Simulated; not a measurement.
# Tl4Pb2Hf2S8, PBE: a self-consistent calculation at fixed positions

Program: an electronic-structure code (development build), plane waves with its own PAW datasets. The cell is disordered. It was generated, and needn't be a real material.

## Input

Lengths are in Å, energies in eV and positions fractional. Keys for the starting density, mixing and convergence are left out.

```yaml
crystal:
  lattice:
    - [7.185685, 0.305759, -0.362076]
    - [-0.099394, 7.689698, -0.687333]
    - [0.74344, -0.831407, 7.443529]
  atoms:
    - { symbol: Tl, position: [0.886617, 0.518006, 0.491623] }
    - { symbol: Tl, position: [0.363115, 0.089174, 0.632135] }
    - { symbol: Tl, position: [0.73912, 0.236665, 0.78678] }
    - { symbol: Tl, position: [0.742508, 0.586985, 0.121786] }
    - { symbol: Pb, position: [0.76349, 0.915795, 0.447399] }
    - { symbol: Pb, position: [0.747795, 0.202284, 0.199045] }
    - { symbol: Hf, position: [0.402265, 0.558202, 0.832947] }
    - { symbol: Hf, position: [0.070872, 0.871127, 0.086461] }
    - { symbol: S, position: [0.191473, 0.75028, 0.573422] }
    - { symbol: S, position: [0.486752, 0.955184, 0.933006] }
    - { symbol: S, position: [0.051227, 0.166745, 0.431382] }
    - { symbol: S, position: [0.37633, 0.095557, 0.257554] }
    - { symbol: S, position: [0.358377, 0.654229, 0.251099] }
    - { symbol: S, position: [0.437538, 0.408186, 0.427285] }
    - { symbol: S, position: [0.100218, 0.213542, 0.934038] }
    - { symbol: S, position: [0.795191, 0.803951, 0.788258] }
kpoints:
  mp_grid: { grid: [3, 3, 3], shift: [0.0, 0.0, 0.0] }
magnetization:
  spin_polarized: false
scf:
  occupations: { method: fermi_dirac }
  lower_state_search: "off"
hamiltonian:
  pseudopotentials: { kind: paw }
  xc: pbe
basis:
  ecutwfc: 420
```

## Result

- Free energy: -108244.8870 eV per cell, -6765.3054 eV per atom (its zero depends on the PAW datasets)
- Energy extrapolated to zero smearing: -108244.7221 eV per cell
- Valence electrons: 180
- k-points at the start of the run: 14
- Spin: not polarised

Electrons near each atom are the smooth valence density's integral over a sphere (radii in Å: Tl 1.40, Pb 1.40, Hf 1.40, S 1.32). The spheres may overlap, only waves up to 11 Å⁻¹ are summed, and the values aren't ionic charges.

| Atom | Electrons |
|---|---|
| Tl 1 | 11.26 |
| Tl 2 | 11.25 |
| Tl 3 | 11.25 |
| Tl 4 | 11.28 |
| Pb 5 | 11.97 |
| Pb 6 | 11.98 |
| Hf 7 | 23.47 |
| Hf 8 | 23.51 |
| S 9 | 5.07 |
| S 10 | 5.11 |
| S 11 | 5.18 |
| S 12 | 5.14 |
| S 13 | 5.07 |
| S 14 | 5.10 |
| S 15 | 5.09 |
| S 16 | 5.12 |

Long-wave Fourier components of the smooth valence density, as its integral over the cell times exp(-iG·r), in electrons:

| h k l | d, Å | Re | Im |
|---|---|---|---|
| 0 1 0 | 7.559 | 5.56 | 10.4 |
| 0 0 1 | 7.366 | 12.6 | 0.42 |
| 1 0 0 | 7.187 | -1.66 | 7.35 |
| 0 1 -1 | 5.902 | -5.02 | 28.4 |
| 1 1 0 | 5.326 | 33.0 | 6.87 |
| 1 0 1 | 5.283 | 15.7 | -32.1 |
| 1 -1 0 | 5.099 | 6.98 | -11.8 |
| 1 0 -1 | 5.016 | -12.3 | 15.7 |
| 0 1 1 | 4.814 | 3.86 | -1.75 |
| 1 -1 1 | 4.578 | -10.2 | -3.40 |
| 1 1 -1 | 4.544 | 37.2 | -2.87 |
| 1 1 1 | 4.119 | 31.8 | -1.05 |
| 1 -1 -1 | 3.890 | 26.9 | -5.92 |
| 0 2 0 | 3.779 | 11.1 | -13.1 |

This state isn't known to be the ground state.
